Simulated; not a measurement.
# Na8Rh8O16, a composed functional: a self-consistent calculation at fixed positions

Program: an electronic-structure code (development build), plane waves with its own PAW datasets. The cell is a crystal's, with a point defect. It was generated, and needn't be a real material. It carries a charge of -2 e.

## Input

Lengths are in Å, energies in eV and positions fractional. Keys for the starting density, mixing and convergence are left out.

```yaml
crystal:
  lattice:
    - [5.867814, 0.031707, -0.083373]
    - [-2.906448, 5.513146, 0.135708]
    - [-0.157637, -3.504559, 10.079047]
  atoms:
    - { symbol: Na, position: [0.001639, 0.015285, 0.004695] }
    - { symbol: Na, position: [0.019531, 0.005145, 0.487558] }
    - { symbol: Na, position: [0.002958, 0.518013, 0.995089] }
    - { symbol: Na, position: [0.013412, 0.500825, 0.502281] }
    - { symbol: Na, position: [0.492386, 0.986007, 0.994001] }
    - { symbol: Na, position: [0.50489, 0.989864, 0.500504] }
    - { symbol: Rh, position: [0.498741, 0.483554, 0.997233] }
    - { symbol: Na, position: [0.4948, 0.490203, 0.516186] }
    - { symbol: O, position: [0.130433, 0.248241, 0.349796] }
    - { symbol: O, position: [0.114873, 0.232241, 0.852282] }
    - { symbol: O, position: [0.119999, 0.721309, 0.356829] }
    - { symbol: O, position: [0.115308, 0.740814, 0.843657] }
    - { symbol: O, position: [0.584605, 0.224368, 0.344388] }
    - { symbol: O, position: [0.609639, 0.249713, 0.855784] }
    - { symbol: O, position: [0.630371, 0.740755, 0.351932] }
    - { symbol: O, position: [0.636867, 0.766714, 0.843444] }
    - { symbol: O, position: [0.381572, 0.253798, 0.160213] }
    - { symbol: O, position: [0.390882, 0.265354, 0.66025] }
    - { symbol: O, position: [0.366189, 0.737696, 0.14747] }
    - { symbol: O, position: [0.392021, 0.754529, 0.652449] }
    - { symbol: O, position: [0.891322, 0.274995, 0.156323] }
    - { symbol: O, position: [0.876313, 0.263119, 0.659335] }
    - { symbol: O, position: [0.894009, 0.764556, 0.143439] }
    - { symbol: O, position: [0.876454, 0.777659, 0.642749] }
    - { symbol: Rh, position: [0.220002, 0.992634, 0.252708] }
    - { symbol: Rh, position: [0.245025, 0.012075, 0.746426] }
    - { symbol: Rh, position: [0.220077, 0.475744, 0.241526] }
    - { symbol: Rh, position: [0.261367, 0.49277, 0.746596] }
    - { symbol: Rh, position: [0.751072, 0.98243, 0.242688] }
    - { symbol: Rh, position: [0.737291, 0.986646, 0.742945] }
    - { symbol: Na, position: [0.743398, 0.490138, 0.23892] }
    - { symbol: Rh, position: [0.724755, 0.507148, 0.751037] }
kpoints:
  mp_grid: { grid: [4, 4, 2], shift: [0.0, 0.5, 0.0] }
magnetization:
  spin_polarized: false
scf:
  occupations: { method: fermi_dirac }
  lower_state_search: "off"
hamiltonian:
  pseudopotentials: { kind: paw }
  xc:
    exchange: { pbe: { weight: 1.0, kappa: 0.895, mu: 0.218 } }
    correlation: pbesol
total_charge: -2
basis:
  ecutwfc: 420
```

## Result

- Free energy: -72265.6255 eV per cell, -2258.3008 eV per atom (its zero depends on the PAW datasets)
- Energy extrapolated to zero smearing: -72265.4137 eV per cell
- Valence electrons: 306
- k-points at the start of the run: 16
- Spin: not polarised

Electrons near each atom are the smooth valence density's integral over a sphere (radii in Å: Na 1.40, Rh 1.40, O 0.95). The spheres may overlap, only waves up to 11 Å⁻¹ are summed, and the values aren't ionic charges.

| Atom | Electrons |
|---|---|
| Na 1 | 8.70 |
| Na 2 | 8.64 |
| Na 3 | 8.67 |
| Na 4 | 8.58 |
| Na 5 | 8.58 |
| Na 6 | 8.64 |
| Rh 7 | 16.20 |
| Na 8 | 8.71 |
| O 9 | 5.79 |
| O 10 | 5.74 |
| O 11 | 5.72 |
| O 12 | 5.71 |
| O 13 | 5.68 |
| O 14 | 5.72 |
| O 15 | 5.68 |
| O 16 | 5.86 |
| O 17 | 5.72 |
| O 18 | 5.93 |
| O 19 | 5.70 |
| O 20 | 5.80 |
| O 21 | 5.85 |
| O 22 | 5.73 |
| O 23 | 5.81 |
| O 24 | 5.75 |
| Rh 25 | 17.10 |
| Rh 26 | 16.99 |
| Rh 27 | 17.23 |
| Rh 28 | 16.91 |
| Rh 29 | 16.65 |
| Rh 30 | 17.35 |
| Na 31 | 9.70 |
| Rh 32 | 17.06 |

Long-wave Fourier components of the smooth valence density, as the integral over the cell of the density times exp(-iG·r), in electrons:

| h k l | d, Å | Re | Im |
|---|---|---|---|
| 0 0 1 | 10.134 | 8.23 | 8.62 |
| 0 1 -1 | 5.404 | -6.80 | 5.18 |
| 0 1 0 | 5.253 | -0.43 | -1.08 |
| 1 0 0 | 5.123 | -5.58 | -8.85 |
| 1 -1 0 | 5.120 | 16.6 | 5.39 |
| 0 0 2 | 5.067 | -66.1 | -4.54 |
| 1 0 -1 | 4.938 | 2.78 | 12.3 |
| 1 -1 1 | 4.824 | 10.5 | 1.43 |
| 0 1 -2 | 4.397 | -12.0 | -1.15 |
| 1 -1 -1 | 4.352 | 0.85 | -4.85 |
| 1 0 1 | 4.278 | -11.5 | -8.74 |
| 0 1 1 | 4.163 | -8.37 | -7.35 |
| 1 0 -2 | 3.971 | -7.29 | 2.82 |
| 1 -1 2 | 3.856 | 1.46 | -7.14 |

This state isn't known to be the ground state.
